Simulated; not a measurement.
# Br2O2Re2, PBEsol: a self-consistent calculation at fixed positions

Program: an electronic-structure code (development build), plane waves with its own PAW datasets. The cell is a known structure type with other elements put in, at an estimated volume. It was generated, and needn't be a real material.

## Input

Lengths are in Å, energies in eV and positions fractional. Keys for the starting density, mixing and convergence are left out.

```yaml
crystal:
  lattice:
    - [3.453296, 0.0, 0.0]
    - [0.0, 3.846041, 0.0]
    - [0.0, 0.0, 8.461814]
  atoms:
    - { symbol: Br, position: [0.25, 0.25, 0.16758] }
    - { symbol: Br, position: [0.75, 0.75, 0.83242] }
    - { symbol: O, position: [0.75, 0.75, 0.4679] }
    - { symbol: O, position: [0.25, 0.25, 0.5321] }
    - { symbol: Re, position: [0.75, 0.25, 0.39341] }
    - { symbol: Re, position: [0.25, 0.75, 0.60659] }
kpoints:
  mp_grid: { grid: [5, 5, 2], shift: [0.0, 0.0, 0.0] }
magnetization:
  spin_polarized: false
scf:
  occupations: { method: fermi_dirac, width: 0.0129 }
  lower_state_search: "off"
hamiltonian:
  pseudopotentials: { kind: paw }
  xc: pbesol
basis:
  ecutwfc: 420
```

## Result

- Free energy: -28064.5481 eV per cell, -4677.4247 eV per atom (its zero depends on the PAW datasets)
- Energy extrapolated to zero smearing: -28064.5449 eV per cell
- Valence electrons: 56
- k-points at the start of the run: 18
- Spin: not polarised

Electrons near each atom are the smooth valence density's integral over a sphere (radii in Å: Br 1.40, O 0.95, Re 1.40). The spheres may overlap, only waves up to 11 Å⁻¹ are summed, and the values aren't ionic charges.

| Atom | Electrons |
|---|---|
| Br 1 | 6.12 |
| Br 2 | 6.12 |
| O 3 | 5.81 |
| O 4 | 5.81 |
| Re 5 | 13.88 |
| Re 6 | 13.88 |

Long-wave Fourier components of the smooth valence density, as its integral over the cell times exp(-iG·r), in electrons:

| h k l | d, Å | Re | Im |
|---|---|---|---|
| 0 0 1 | 8.462 | -26.6 | 0.00 |
| 0 0 2 | 4.231 | 9.68 | 0.00 |
| 0 1 1 | 3.501 | -16.0 | 0.00 |
| 0 1 -1 | 3.501 | 16.0 | 0.00 |
| 1 0 1 | 3.197 | 7.12 | 0.00 |
| 1 0 -1 | 3.197 | -7.12 | 0.00 |
| 0 1 2 | 2.846 | 7.46 | 0.00 |
| 0 1 -2 | 2.846 | -7.46 | 0.00 |
| 0 0 3 | 2.821 | -5.47 | 0.00 |
| 1 0 2 | 2.675 | -20.9 | 0.00 |
| 1 0 -2 | 2.675 | 20.9 | 0.00 |
| 1 1 0 | 2.570 | 1.95 | 0.00 |
| 1 -1 0 | 2.570 | -1.95 | 0.00 |
| 1 1 1 | 2.459 | -4.49 | 0.00 |

This state isn't known to be the ground state.
